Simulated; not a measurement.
# N2Nd, PBE: a self-consistent calculation at fixed positions

Program: an electronic-structure code (development build), plane waves with its own PAW datasets. The cell is a known structure type with other elements put in, at an estimated volume. It was generated, and needn't be a real material.

## Input

Lengths are in Å, energies in eV and positions fractional. Keys for the starting density, mixing and convergence are left out.

```yaml
crystal:
  lattice:
    - [0.0, 2.898323, 2.898323]
    - [2.898323, 0.0, 2.898323]
    - [2.898323, 2.898323, 0.0]
  atoms:
    - { symbol: "N", position: [0.25, 0.25, 0.25] }
    - { symbol: "N", position: [0.75, 0.75, 0.75] }
    - { symbol: Nd, position: [0.0, 0.0, 0.0] }
kpoints:
  mp_grid: { grid: [5, 5, 5], shift: [0.0, 0.0, 0.0] }
magnetization:
  spin_polarized: false
scf:
  occupations: { method: fermi_dirac }
  lower_state_search: "off"
hamiltonian:
  pseudopotentials: { kind: paw }
  xc: pbe
basis:
  ecutwfc: 420
```

## Result

- Free energy: -8098.0383 eV per cell, -2699.3461 eV per atom (its zero depends on the PAW datasets)
- Energy extrapolated to zero smearing: -8097.9202 eV per cell
- Valence electrons: 24
- k-points at the start of the run: 10
- Spin: not polarised

Electrons near each atom are the smooth valence density's integral over a sphere (radii in Å: N 1.02, Nd 1.40). The spheres may overlap, only waves up to 11 Å⁻¹ are summed, and the values aren't ionic charges.

| Atom | Electrons |
|---|---|
| N 1 | 4.51 |
| N 2 | 4.51 |
| Nd 3 | 11.49 |

Long-wave Fourier components of the smooth valence density, as its integral over the cell times exp(-iG·r), in electrons:

| h k l | d, Å | Re | Im |
|---|---|---|---|
| 0 0 1 | 3.347 | 7.37 | 0.00 |
| 0 1 0 | 3.347 | 7.37 | 0.00 |
| 1 0 0 | 3.347 | 7.37 | 0.00 |
| 1 1 1 | 3.347 | 7.37 | 0.00 |
| 0 1 1 | 2.898 | -0.36 | 0.00 |
| 1 0 1 | 2.898 | -0.36 | 0.00 |
| 1 1 0 | 2.898 | -0.36 | 0.00 |
| 0 1 -1 | 2.049 | 7.41 | 0.00 |
| 1 0 -1 | 2.049 | 7.41 | 0.00 |
| 1 1 2 | 2.049 | 7.41 | 0.00 |
| 1 -1 0 | 2.049 | 7.41 | 0.00 |
| 1 2 1 | 2.049 | 7.41 | 0.00 |
| 2 1 1 | 2.049 | 7.41 | 0.00 |
| 0 1 2 | 1.748 | 1.99 | 0.00 |

This state isn't known to be the ground state.
